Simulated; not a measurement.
# Se8Sm4Ag2Sc2, a composed functional: a self-consistent calculation at fixed positions

Program: an electronic-structure code (development build), plane waves with its own PAW datasets. The cell is a slab in vacuum. It was generated, and needn't be a real material.

## Input

Lengths are in Å, energies in eV and positions fractional. Keys for the starting density, mixing and convergence are left out.

```yaml
crystal:
  lattice:
    - [4.204629, 0.0, 0.0]
    - [-1.794698, 15.851451, 0.0]
    - [0.0, 0.0, 23.02901301]
  atoms:
    - { symbol: Se, position: [0.344201, 0.809021, 0.61731725] }
    - { symbol: Se, position: [0.077325, 0.198462, 0.48569334] }
    - { symbol: Se, position: [0.173999, 0.419088, 0.40556004] }
    - { symbol: Se, position: [0.499205, 0.025004, 0.5311567] }
    - { symbol: Sm, position: [0.526598, 0.116834, 0.43974463] }
    - { symbol: Sm, position: [0.261073, 0.604559, 0.41527672] }
    - { symbol: Sm, position: [0.017638, 0.110031, 0.59629569] }
    - { symbol: Sm, position: [0.300557, 0.621264, 0.60814953] }
    - { symbol: Ag, position: [0.120142, 0.279207, 0.39790138] }
    - { symbol: Ag, position: [0.442656, 0.952896, 0.63090038] }
    - { symbol: Se, position: [0.219234, 0.450554, 0.62505585] }
    - { symbol: Se, position: [0.402326, 0.780635, 0.40192444] }
    - { symbol: Sc, position: [0.666119, 0.378943, 0.52367097] }
    - { symbol: Sc, position: [0.896985, 0.848035, 0.50460384] }
    - { symbol: Se, position: [0.00484, 0.005551, 0.36909962] }
    - { symbol: Se, position: [0.785003, 0.617596, 0.51422183] }
kpoints:
  mp_grid: { grid: [4, 2, 1], shift: [0.0, 0.5, 0.0] }
magnetization:
  spin_polarized: false
scf:
  occupations: { method: fermi_dirac, width: 0.0942 }
hamiltonian:
  pseudopotentials: { kind: paw }
  xc: { exchange: r2scan, correlation: pbesol }
efield:
  axis: 3
  dipole_correction: true
basis:
  ecutwfc: 500
```

## Result

- Free energy: -96452.9952 eV per cell, -6028.3122 eV per atom (its zero depends on the PAW datasets)
- Energy extrapolated to zero smearing: -96452.6837 eV per cell
- Valence electrons: 252
- k-points at the start of the run: 4
- Spin: not polarised

Electrons near each atom are the smooth valence density's integral over a sphere (radii in Å: Se 1.40, Sm 1.40, Ag 1.40, Sc 1.40). The spheres may overlap, only waves up to 11 Å⁻¹ are summed, and the values aren't ionic charges.

| Atom | Electrons |
|---|---|
| Se 1 | 15.13 |
| Se 2 | 15.35 |
| Se 3 | 15.20 |
| Se 4 | 15.28 |
| Sm 5 | 13.82 |
| Sm 6 | 13.64 |
| Sm 7 | 13.70 |
| Sm 8 | 13.67 |
| Ag 9 | 18.28 |
| Ag 10 | 18.16 |
| Se 11 | 14.97 |
| Se 12 | 14.90 |
| Sc 13 | 9.00 |
| Sc 14 | 8.94 |
| Se 15 | 14.78 |
| Se 16 | 15.08 |

Long-wave Fourier components of the smooth valence density, as its integral over the cell times exp(-iG·r), in electrons:

| h k l | d, Å | Re | Im |
|---|---|---|---|
| 0 0 1 | 23.029 | -210 | 4.70 |
| 0 1 0 | 15.851 | 17.7 | -1.26 |
| 0 1 1 | 13.057 | -31.3 | 8.86 |
| 0 1 -1 | 13.057 | 5.01 | -0.64 |
| 0 0 2 | 11.514 | 107 | -1.92 |
| 0 1 2 | 9.316 | 30.6 | -19.9 |
| 0 1 -2 | 9.316 | -23.7 | -1.07 |
| 0 2 0 | 7.926 | 18.0 | -12.5 |
| 0 0 3 | 7.676 | 2.87 | -8.76 |
| 0 2 1 | 7.494 | -13.2 | 34.7 |
| 0 2 -1 | 7.494 | -8.03 | -1.41 |
| 0 1 3 | 6.909 | -20.3 | 28.3 |
| 0 1 -3 | 6.909 | 26.5 | 2.69 |
| 0 2 2 | 6.529 | -3.82 | -54.1 |

This state isn't known to be the ground state.
